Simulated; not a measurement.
# C4B4Dy2, PBE: a self-consistent calculation at fixed positions

Program: an electronic-structure code (development build), plane waves with its own PAW datasets. The cell is strained, with displaced atoms. It was generated, and needn't be a real material.

## Input

Lengths are in Å, energies in eV and positions fractional. Keys for the starting density, mixing and convergence are left out.

```yaml
crystal:
  lattice:
    - [5.357334, 0.054596, 0.180977]
    - [0.054596, 5.458723, 0.112912]
    - [0.119996, 0.074866, 3.560207]
  atoms:
    - { symbol: C, position: [0.165568, 0.663822, 0.502817] }
    - { symbol: C, position: [0.336837, 0.163726, 0.5033] }
    - { symbol: C, position: [0.838458, 0.340611, 0.495494] }
    - { symbol: C, position: [0.6623, 0.839091, 0.503838] }
    - { symbol: B, position: [0.364954, 0.864122, 0.500494] }
    - { symbol: B, position: [0.13605, 0.358696, 0.50314] }
    - { symbol: B, position: [0.636447, 0.131152, 0.496144] }
    - { symbol: B, position: [0.860268, 0.642316, 0.507036] }
    - { symbol: Dy, position: [0.998104, 0.004854, 0.988869] }
    - { symbol: Dy, position: [0.49687, 0.497693, 0.003441] }
kpoints:
  mp_grid: { grid: [4, 4, 5], shift: [0.0, 0.5, 0.0] }
magnetization:
  spin_polarized: false
scf:
  occupations: { method: fermi_dirac }
  lower_state_search: "off"
hamiltonian:
  pseudopotentials: { kind: paw }
  xc: pbe
basis:
  ecutwfc: 420
```

## Result

- Free energy: -22835.1419 eV per cell, -2283.5142 eV per atom (its zero depends on the PAW datasets)
- Energy extrapolated to zero smearing: -22834.4229 eV per cell
- Valence electrons: 68
- k-points at the start of the run: 40
- Spin: not polarised

Electrons near each atom are the smooth valence density's integral over a sphere (radii in Å: C 1.06, B 1.15, Dy 1.40). The spheres may overlap, only waves up to 11 Å⁻¹ are summed, and the values aren't ionic charges.

| Atom | Electrons |
|---|---|
| C 1 | 4.20 |
| C 2 | 4.30 |
| C 3 | 4.20 |
| C 4 | 4.34 |
| B 5 | 3.72 |
| B 6 | 3.76 |
| B 7 | 3.70 |
| B 8 | 3.72 |
| Dy 9 | 18.03 |
| Dy 10 | 18.01 |

Long-wave Fourier components of the smooth valence density, as its integral over the cell times exp(-iG·r), in electrons:

| h k l | d, Å | Re | Im |
|---|---|---|---|
| 0 1 0 | 5.455 | 0.15 | -0.69 |
| 1 0 0 | 5.348 | -0.07 | -0.14 |
| 1 1 0 | 3.853 | 23.0 | 0.17 |
| 1 -1 0 | 3.784 | 23.1 | 0.81 |
| 0 0 1 | 3.552 | 10.2 | 0.86 |
| 1 0 1 | 3.054 | 0.12 | 1.10 |
| 0 1 1 | 3.033 | -0.28 | 0.55 |
| 0 1 -1 | 2.923 | 0.00 | -1.76 |
| 1 0 -1 | 2.872 | -0.03 | -1.21 |
| 0 2 0 | 2.727 | 18.7 | -0.28 |
| 1 1 1 | 2.718 | 28.0 | 0.62 |
| 2 0 0 | 2.674 | 18.4 | 0.76 |
| 1 -1 1 | 2.615 | 26.7 | 1.11 |
| 1 -1 -1 | 2.566 | 26.2 | -0.18 |

This state isn't known to be the ground state.
